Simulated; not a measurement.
# CeSi2Cr2C, r2SCAN: a self-consistent calculation at fixed positions

Program: an electronic-structure code (development build), plane waves with its own PAW datasets. The cell is strained, with displaced atoms. It was generated, and needn't be a real material.

## Input

Lengths are in Å, energies in eV and positions fractional. Keys for the starting density, mixing and convergence are left out.

```yaml
crystal:
  lattice:
    - [4.06759, -0.035309, -0.000481]
    - [-0.035309, 4.112939, 0.0349]
    - [-0.000634, 0.045968, 5.344609]
  atoms:
    - { symbol: Ce, position: [0.005514, 0.99361, 0.987181] }
    - { symbol: Si, position: [0.509243, 0.493135, 0.217703] }
    - { symbol: Si, position: [0.503323, 0.508285, 0.788846] }
    - { symbol: Cr, position: [0.996381, 0.504491, 0.490023] }
    - { symbol: Cr, position: [0.487107, 0.012875, 0.497116] }
    - { symbol: C, position: [0.995769, 0.976864, 0.511988] }
kpoints:
  mp_grid: { grid: [5, 5, 4], shift: [0.5, 0.0, 0.0] }
magnetization:
  spin_polarized: false
scf:
  occupations: { method: gaussian, width: 0.0336 }
  lower_state_search: standard
hamiltonian:
  pseudopotentials: { kind: paw }
  xc: r2scan
total_charge: -1
basis:
  ecutwfc: 500
```

## Result

- Free energy: -14872.8372 eV per cell, -2478.8062 eV per atom (its zero depends on the PAW datasets)
- Energy extrapolated to zero smearing: -14872.8352 eV per cell
- Valence electrons: 53
- k-points at the start of the run: 51
- Spin: not polarised

Electrons near each atom are the smooth valence density's integral over a sphere (radii in Å: Ce 1.40, Si 1.40, Cr 1.40, C 1.06). The spheres may overlap, only waves up to 11 Å⁻¹ are summed, and the values aren't ionic charges.

| Atom | Electrons |
|---|---|
| Ce 1 | 9.50 |
| Si 2 | 3.79 |
| Si 3 | 3.74 |
| Cr 4 | 13.95 |
| Cr 5 | 13.93 |
| C 6 | 3.92 |

Long-wave Fourier components of the smooth valence density, as its integral over the cell times exp(-iG·r), in electrons:

| h k l | d, Å | Re | Im |
|---|---|---|---|
| 0 0 1 | 5.344 | -17.9 | -0.05 |
| 0 1 0 | 4.112 | 5.78 | 0.15 |
| 1 0 0 | 4.067 | 5.84 | -0.65 |
| 0 1 1 | 3.286 | 1.91 | 1.48 |
| 1 0 -1 | 3.236 | 1.90 | 0.17 |
| 1 0 1 | 3.236 | 2.03 | 0.54 |
| 0 1 -1 | 3.232 | 2.18 | -0.71 |
| 1 -1 0 | 2.917 | -9.79 | -2.70 |
| 1 1 0 | 2.867 | -10.0 | 0.40 |
| 0 0 2 | 2.672 | 21.4 | 1.75 |
| 1 -1 -1 | 2.574 | 18.4 | 0.70 |
| 1 -1 1 | 2.547 | 17.9 | 2.85 |
| 1 1 1 | 2.539 | 18.1 | 0.69 |
| 1 1 -1 | 2.514 | 17.9 | -1.43 |

This state isn't known to be the ground state.
